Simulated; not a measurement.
# La8In8Pd16, r2SCAN: a self-consistent calculation at fixed positions

Program: an electronic-structure code (development build), plane waves with its own PAW datasets. The cell is strained, with displaced atoms. It was generated, and needn't be a real material.

## Input

Lengths are in Å, energies in eV and positions fractional. Keys for the starting density, mixing and convergence are left out.

```yaml
crystal:
  lattice:
    - [4.646984, 7.948775, 0.129267]
    - [-4.433317, 7.825414, 0.028609]
    - [0.101362, 0.091787, 9.43984]
  atoms:
    - { symbol: La, position: [0.177187, 0.160654, 0.251399] }
    - { symbol: La, position: [0.172664, 0.672911, 0.241] }
    - { symbol: La, position: [0.66313, 0.172352, 0.248859] }
    - { symbol: La, position: [0.667869, 0.655045, 0.248604] }
    - { symbol: La, position: [0.337328, 0.322088, 0.745285] }
    - { symbol: La, position: [0.337671, 0.836843, 0.755141] }
    - { symbol: La, position: [0.832178, 0.333389, 0.7574] }
    - { symbol: La, position: [0.830086, 0.839944, 0.746743] }
    - { symbol: In, position: [0.998564, 0.000745, 0.007524] }
    - { symbol: In, position: [0.005099, 0.506578, 0.997325] }
    - { symbol: In, position: [0.507492, 0.995301, 0.005176] }
    - { symbol: In, position: [0.497711, 0.504883, 0.997874] }
    - { symbol: In, position: [0.002915, 0.99545, 0.494983] }
    - { symbol: In, position: [0.00896, 0.497751, 0.492474] }
    - { symbol: In, position: [0.505211, 0.999613, 0.50702] }
    - { symbol: In, position: [0.498455, 0.498745, 0.497334] }
    - { symbol: Pd, position: [0.159837, 0.169206, 0.573935] }
    - { symbol: Pd, position: [0.148367, 0.686136, 0.589257] }
    - { symbol: Pd, position: [0.668495, 0.161852, 0.574175] }
    - { symbol: Pd, position: [0.666897, 0.671093, 0.579516] }
    - { symbol: Pd, position: [0.321575, 0.336772, 0.080628] }
    - { symbol: Pd, position: [0.321953, 0.836518, 0.086959] }
    - { symbol: Pd, position: [0.832963, 0.326498, 0.071636] }
    - { symbol: Pd, position: [0.835476, 0.827801, 0.080468] }
    - { symbol: Pd, position: [0.179133, 0.149623, 0.923466] }
    - { symbol: Pd, position: [0.169667, 0.66597, 0.911038] }
    - { symbol: Pd, position: [0.672569, 0.168819, 0.925249] }
    - { symbol: Pd, position: [0.662827, 0.663201, 0.925279] }
    - { symbol: Pd, position: [0.338136, 0.331984, 0.423118] }
    - { symbol: Pd, position: [0.340036, 0.830279, 0.412937] }
    - { symbol: Pd, position: [0.844424, 0.327289, 0.428403] }
    - { symbol: Pd, position: [0.836255, 0.828736, 0.420326] }
kpoints:
  mp_grid: { grid: [3, 3, 2], shift: [0.5, 0.5, 0.0] }
magnetization:
  spin_polarized: false
scf:
  occupations: { method: cold, width: 0.222 }
  lower_state_search: "off"
hamiltonian:
  pseudopotentials: { kind: paw }
  xc: r2scan
basis:
  ecutwfc: 500
```

## Result

- Free energy: -206809.6363 eV per cell, -6462.8011 eV per atom (its zero depends on the PAW datasets)
- Energy extrapolated to zero smearing: -206809.5996 eV per cell
- Valence electrons: 480
- k-points at the start of the run: 10
- Spin: not polarised

Electrons near each atom are the smooth valence density's integral over a sphere (radii in Å: La 1.40, In 1.40, Pd 1.40). The spheres may overlap, only waves up to 11 Å⁻¹ are summed, and the values aren't ionic charges.

| Atom | Electrons |
|---|---|
| La 1 | 8.24 |
| La 2 | 8.25 |
| La 3 | 8.22 |
| La 4 | 8.22 |
| La 5 | 8.21 |
| La 6 | 8.23 |
| La 7 | 8.22 |
| La 8 | 8.24 |
| In 9 | 11.70 |
| In 10 | 11.65 |
| In 11 | 11.65 |
| In 12 | 11.68 |
| In 13 | 11.70 |
| In 14 | 11.66 |
| In 15 | 11.68 |
| In 16 | 11.62 |
| Pd 17 | 17.42 |
| Pd 18 | 17.41 |
| Pd 19 | 17.44 |
| Pd 20 | 17.39 |
| Pd 21 | 17.41 |
| Pd 22 | 17.47 |
| Pd 23 | 17.44 |
| Pd 24 | 17.42 |
| Pd 25 | 17.42 |
| Pd 26 | 17.41 |
| Pd 27 | 17.43 |
| Pd 28 | 17.44 |
| Pd 29 | 17.43 |
| Pd 30 | 17.40 |
| Pd 31 | 17.41 |
| Pd 32 | 17.41 |

Long-wave Fourier components of the smooth valence density, as the integral over the cell of the density times exp(-iG·r), in electrons:

| h k l | d, Å | Re | Im |
|---|---|---|---|
| 0 0 1 | 9.437 | 0.79 | -1.54 |
| 1 0 0 | 7.959 | 2.12 | -1.19 |
| 1 1 0 | 7.884 | 2.07 | 0.03 |
| 0 1 0 | 7.777 | 4.30 | 2.40 |
| 1 0 1 | 6.171 | -3.32 | -0.95 |
| 1 1 1 | 6.109 | 2.09 | -1.77 |
| 0 1 -1 | 6.028 | -1.07 | 1.83 |
| 1 0 -1 | 6.000 | 0.92 | -2.51 |
| 1 1 -1 | 5.994 | 5.09 | -1.52 |
| 0 1 1 | 5.976 | -2.04 | 0.86 |
| 0 0 2 | 4.718 | 156 | -1.10 |
| 2 1 0 | 4.602 | -0.05 | 3.56 |
| 1 -1 0 | 4.538 | 0.19 | -2.45 |
| 1 2 0 | 4.496 | 0.05 | -0.99 |

This state isn't known to be the ground state.
